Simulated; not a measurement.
# Li4Cl4, PBE: a self-consistent calculation at fixed positions

Program: an electronic-structure code (development build), plane waves with its own PAW datasets. The cell is strained, with displaced atoms. It was generated, and needn't be a real material.

## Input

Lengths are in Å, energies in eV and positions fractional. Keys for the starting density, mixing and convergence are left out.

```yaml
crystal:
  lattice:
    - [3.869902, -0.095042, -0.054391]
    - [-0.162972, 6.30582, 0.044439]
    - [-0.149491, 0.045042, 6.127624]
  atoms:
    - { symbol: Li, position: [0.097251, 0.54031, 0.414562] }
    - { symbol: Li, position: [0.689589, 0.008246, 0.489013] }
    - { symbol: Li, position: [0.116343, 0.492662, 0.895766] }
    - { symbol: Li, position: [0.638485, 0.005576, 0.972496] }
    - { symbol: Cl, position: [0.122799, 0.233302, 0.674271] }
    - { symbol: Cl, position: [0.626078, 0.669087, 0.695265] }
    - { symbol: Cl, position: [0.09786, 0.848828, 0.232895] }
    - { symbol: Cl, position: [0.635983, 0.359316, 0.212953] }
kpoints:
  mp_grid: { grid: [5, 3, 3], shift: [0.5, 0.0, 0.5] }
magnetization:
  spin_polarized: false
scf:
  occupations: { method: fermi_dirac }
  lower_state_search: "off"
hamiltonian:
  pseudopotentials: { kind: paw }
  xc: pbe
basis:
  ecutwfc: 420
```

## Result

- Free energy: -5150.5315 eV per cell, -643.8164 eV per atom (its zero depends on the PAW datasets)
- Energy extrapolated to zero smearing: -5150.5315 eV per cell
- Valence electrons: 40
- k-points at the start of the run: 23
- Spin: not polarised

Electrons near each atom are the smooth valence density's integral over a sphere (radii in Å: Li 1.40, Cl 1.28). The spheres may overlap, only waves up to 11 Å⁻¹ are summed, and the values aren't ionic charges.

| Atom | Electrons |
|---|---|
| Li 1 | 2.86 |
| Li 2 | 2.62 |
| Li 3 | 2.81 |
| Li 4 | 2.39 |
| Cl 5 | 6.28 |
| Cl 6 | 6.25 |
| Cl 7 | 6.26 |
| Cl 8 | 6.23 |

Long-wave Fourier components of the smooth valence density, as its integral over the cell times exp(-iG·r), in electrons:

| h k l | d, Å | Re | Im |
|---|---|---|---|
| 0 1 0 | 6.300 | -2.64 | -0.23 |
| 0 0 1 | 6.125 | -2.99 | -0.40 |
| 0 1 1 | 4.420 | 1.15 | -1.89 |
| 0 1 -1 | 4.363 | -0.76 | 1.55 |
| 1 0 0 | 3.864 | 2.04 | 1.86 |
| 1 -1 0 | 3.369 | 1.25 | 0.74 |
| 1 0 -1 | 3.325 | -1.93 | 1.26 |
| 1 1 0 | 3.223 | -0.36 | 0.43 |
| 1 0 1 | 3.213 | -0.81 | -0.50 |
| 0 2 0 | 3.150 | -0.59 | 2.29 |
| 0 0 2 | 3.062 | -6.98 | -3.45 |
| 1 -1 -1 | 3.003 | 7.98 | -8.59 |
| 1 -1 1 | 2.903 | -12.4 | 3.53 |
| 1 1 -1 | 2.882 | -4.68 | 11.3 |

This state isn't known to be the ground state.
